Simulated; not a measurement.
# CrY3O, HSE06: a self-consistent calculation at fixed positions

Program: an electronic-structure code (development build), plane waves with its own PAW datasets. The cell is a known structure type with other elements put in, at an estimated volume. It was generated, and needn't be a real material.

## Input

Lengths are in Å, energies in eV and positions fractional. Keys for the starting density, mixing and convergence are left out.

```yaml
crystal:
  lattice:
    - [4.74920679, 0.0, 0.0]
    - [0.0, 4.74920679, 0.0]
    - [0.0, 0.0, 4.74920679]
  atoms:
    - { symbol: Cr, position: [0.5, 0.5, 0.5], spin: 3.0 }
    - { symbol: "Y", position: [0.5, 0.0, 0.0] }
    - { symbol: "Y", position: [0.0, 0.5, 0.0] }
    - { symbol: "Y", position: [0.0, 0.0, 0.5] }
    - { symbol: O, position: [0.0, 0.0, 0.0] }
kpoints:
  mp_grid: { grid: [2, 2, 2], shift: [0, 0, 0] }
magnetization:
  spin_polarized: true
scf:
  occupations: { method: fermi_dirac }
hamiltonian:
  pseudopotentials: { kind: paw }
  xc: hse06
basis:
  ecutwfc: 420
```

## Result

The hybrid ran on the mesh above. Its free energy and density were then corrected to a 4×4×4 mesh, by adding the change that a PBE run showed between the two meshes.

- Free energy: -15500.2176 eV per cell, -3100.0435 eV per atom (its zero depends on the PAW datasets)
- Valence electrons: 53
- k-points at the start of the run: 4
- Spin: collinear
- Total spin moment of the cell: about 4.6 μB

Electrons near each atom are the smooth valence density's integral over a sphere (radii in Å: Cr 1.40, Y 1.40, O 0.95). The spheres may overlap, only waves up to 11 Å⁻¹ are summed, and the values aren't ionic charges. The spin moments are the program's own, from other spheres that don't overlap.

| Atom | Electrons | Spin moment, μB |
|---|---|---|
| Cr 1 | 12.95 | 4.38 |
| Y 2 | 8.93 | 0.07 |
| Y 3 | 8.93 | 0.07 |
| Y 4 | 8.93 | 0.07 |
| O 5 | 5.75 | -0.02 |

Long-wave Fourier components of the smooth valence density, as its integral over the cell times exp(-iG·r), in electrons:

| h k l | d, Å | Re | Im |
|---|---|---|---|
| 0 0 1 | 4.749 | 1.26 | 0.00 |
| 0 1 0 | 4.749 | 1.26 | 0.00 |
| 1 0 0 | 4.749 | 1.26 | 0.00 |
| 0 1 1 | 3.358 | 8.86 | 0.00 |
| 0 1 -1 | 3.358 | 8.86 | 0.00 |
| 1 0 1 | 3.358 | 8.86 | 0.00 |
| 1 0 -1 | 3.358 | 8.86 | 0.00 |
| 1 1 0 | 3.358 | 8.86 | 0.00 |
| 1 -1 0 | 3.358 | 8.86 | 0.00 |
| 1 1 1 | 2.742 | -18.5 | 0.00 |
| 1 1 -1 | 2.742 | -18.5 | 0.00 |
| 1 -1 1 | 2.742 | -18.5 | 0.00 |
| 1 -1 -1 | 2.742 | -18.5 | 0.00 |
| 0 0 2 | 2.375 | 23.2 | 0.00 |

This state isn't known to be the ground state. A hybrid can settle in a wrong state on a partly filled d or f shell, so these values are doubtful.
